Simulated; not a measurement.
# Cs2Sb2O3H, PBE with spin-orbit coupling: a self-consistent calculation at fixed positions

Program: an electronic-structure code (development build), plane waves with its own PAW datasets. The cell is a crystal's, with a point defect. It was generated, and needn't be a real material.

## Input

Lengths are in Å, energies in eV and positions fractional. Keys for the starting density, mixing and convergence are left out.

```yaml
crystal:
  lattice:
    - [3.948284, 4.876018, -0.016855]
    - [3.999555, -4.918527, -0.095934]
    - [2.956456, -0.053769, -4.788805]
  atoms:
    - { symbol: Cs, position: [0.668732, 0.360113, 0.733878] }
    - { symbol: Cs, position: [0.348611, 0.642678, 0.246941] }
    - { symbol: Sb, position: [0.070742, 0.928852, 0.753566] }
    - { symbol: Sb, position: [0.925933, 0.081609, 0.24913] }
    - { symbol: O, position: [0.767567, 0.874229, 0.706494] }
    - { symbol: O, position: [0.124475, 0.220535, 0.789884] }
    - { symbol: H, position: [0.224897, 0.134207, 0.273571] }
    - { symbol: O, position: [0.864729, 0.796337, 0.190657] }
kpoints:
  mp_grid: { grid: [3, 3, 4], shift: [0.5, 0.0, 0.5] }
magnetization:
  noncollinear: true
  spin_orbit: true
scf:
  occupations: { method: fermi_dirac }
hamiltonian:
  pseudopotentials: { kind: paw_fr }
  xc: pbe
basis:
  ecutwfc: 420
```

## Result

- Free energy: -26041.8150 eV per cell, -3255.2269 eV per atom (its zero depends on the PAW datasets)
- Energy extrapolated to zero smearing: -26041.7694 eV per cell
- Valence electrons: 67
- k-points at the start of the run: 18
- Spin: spinor wavefunctions, with every site's spin moment under 0.01 μB

Electrons near each atom are the smooth valence density's integral over a sphere (radii in Å: Cs 1.40, Sb 1.40, O 0.95, H 0.66). The spheres may overlap, only waves up to 11 Å⁻¹ are summed, and the values aren't ionic charges.

| Atom | Electrons |
|---|---|
| Cs 1 | 6.71 |
| Cs 2 | 6.71 |
| Sb 3 | 13.54 |
| Sb 4 | 13.37 |
| O 5 | 5.67 |
| O 6 | 5.73 |
| H 7 | 0.64 |
| O 8 | 5.72 |

Long-wave Fourier components of the smooth valence density, as its integral over the cell times exp(-iG·r), in electrons:

| h k l | d, Å | Re | Im |
|---|---|---|---|
| 0 1 0 | 5.533 | 21.2 | 2.46 |
| 1 0 0 | 5.530 | 24.0 | 5.54 |
| 1 -1 0 | 4.897 | 24.7 | 4.54 |
| 0 1 1 | 4.845 | 3.70 | 3.15 |
| 1 0 1 | 4.767 | 5.09 | 0.03 |
| 0 0 1 | 4.746 | 1.54 | 4.50 |
| 1 1 1 | 3.897 | 3.35 | -3.31 |
| 1 -1 -1 | 3.435 | -13.3 | -3.60 |
| 1 -1 1 | 3.381 | 16.4 | 2.72 |
| 1 1 0 | 3.352 | 17.5 | 2.29 |
| 0 2 1 | 3.070 | -24.5 | -0.33 |
| 2 0 1 | 3.029 | 28.4 | -2.93 |
| 1 0 -1 | 3.013 | -1.98 | -1.99 |
| 0 1 -1 | 2.994 | -1.01 | -2.34 |

This state isn't known to be the ground state.
